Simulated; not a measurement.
# Zr3Cd2, PBE: a self-consistent calculation at fixed positions

Program: an electronic-structure code (development build), plane waves with its own PAW datasets. The cell matches entry 2106134 of the Crystallography Open Database, at 1.006 times its volume per atom.

## Input

Lengths are in Å, energies in eV and positions fractional. Keys for the starting density, mixing and convergence are left out.

```yaml
crystal:
  lattice:
    - [7.874266, 0.0, 0.0]
    - [0.0, 6.531834, 0.0]
    - [0.0, 0.0, 5.30962]
  atoms:
    - { symbol: Zr, position: [0.5, 0.0, 0.0] }
    - { symbol: Cd, position: [0.5, 0.5, 0.5] }
    - { symbol: Zr, position: [0.0, 0.0, 0.5] }
    - { symbol: Cd, position: [0.5, 0.0, 0.5] }
    - { symbol: Zr, position: [0.0, 0.0, 0.0] }
kpoints:
  mp_grid: { grid: [3, 3, 4], shift: [0.5, 0.5, 0.0] }
magnetization:
  spin_polarized: false
scf:
  occupations: { method: fermi_dirac }
  lower_state_search: "off"
hamiltonian:
  pseudopotentials: { kind: paw }
  xc: pbe
basis:
  ecutwfc: 420
```

## Result

- Free energy: -29050.1180 eV per cell, -5810.0236 eV per atom (its zero depends on the PAW datasets)
- Energy extrapolated to zero smearing: -29049.9117 eV per cell
- Valence electrons: 76
- k-points at the start of the run: 12
- Spin: not polarised

Electrons near each atom are the smooth valence density's integral over a sphere (radii in Å: Zr 1.40, Cd 1.40). The spheres may overlap, only waves up to 11 Å⁻¹ are summed, and the values aren't ionic charges.

| Atom | Electrons |
|---|---|
| Zr 1 | 9.84 |
| Cd 2 | 18.52 |
| Zr 3 | 10.07 |
| Cd 4 | 18.85 |
| Zr 5 | 10.05 |

Long-wave Fourier components of the smooth valence density, as its integral over the cell times exp(-iG·r), in electrons:

| h k l | d, Å | Re | Im |
|---|---|---|---|
| 1 0 0 | 7.874 | -26.8 | 0.00 |
| 0 1 0 | 6.532 | 30.2 | 0.00 |
| 0 0 1 | 5.310 | -25.5 | 0.00 |
| 1 1 0 | 5.027 | 9.05 | 0.00 |
| 1 -1 0 | 5.027 | 9.05 | 0.00 |
| 1 0 1 | 4.402 | 24.6 | 0.00 |
| 1 0 -1 | 4.402 | 24.6 | 0.00 |
| 0 1 1 | 4.120 | 7.75 | 0.00 |
| 0 1 -1 | 4.120 | 7.75 | 0.00 |
| 2 0 0 | 3.937 | 53.7 | 0.00 |
| 1 1 1 | 3.651 | -7.03 | 0.00 |
| 1 1 -1 | 3.651 | -7.03 | 0.00 |
| 1 -1 1 | 3.651 | -7.03 | 0.00 |
| 1 -1 -1 | 3.651 | -7.03 | 0.00 |

This state isn't known to be the ground state.
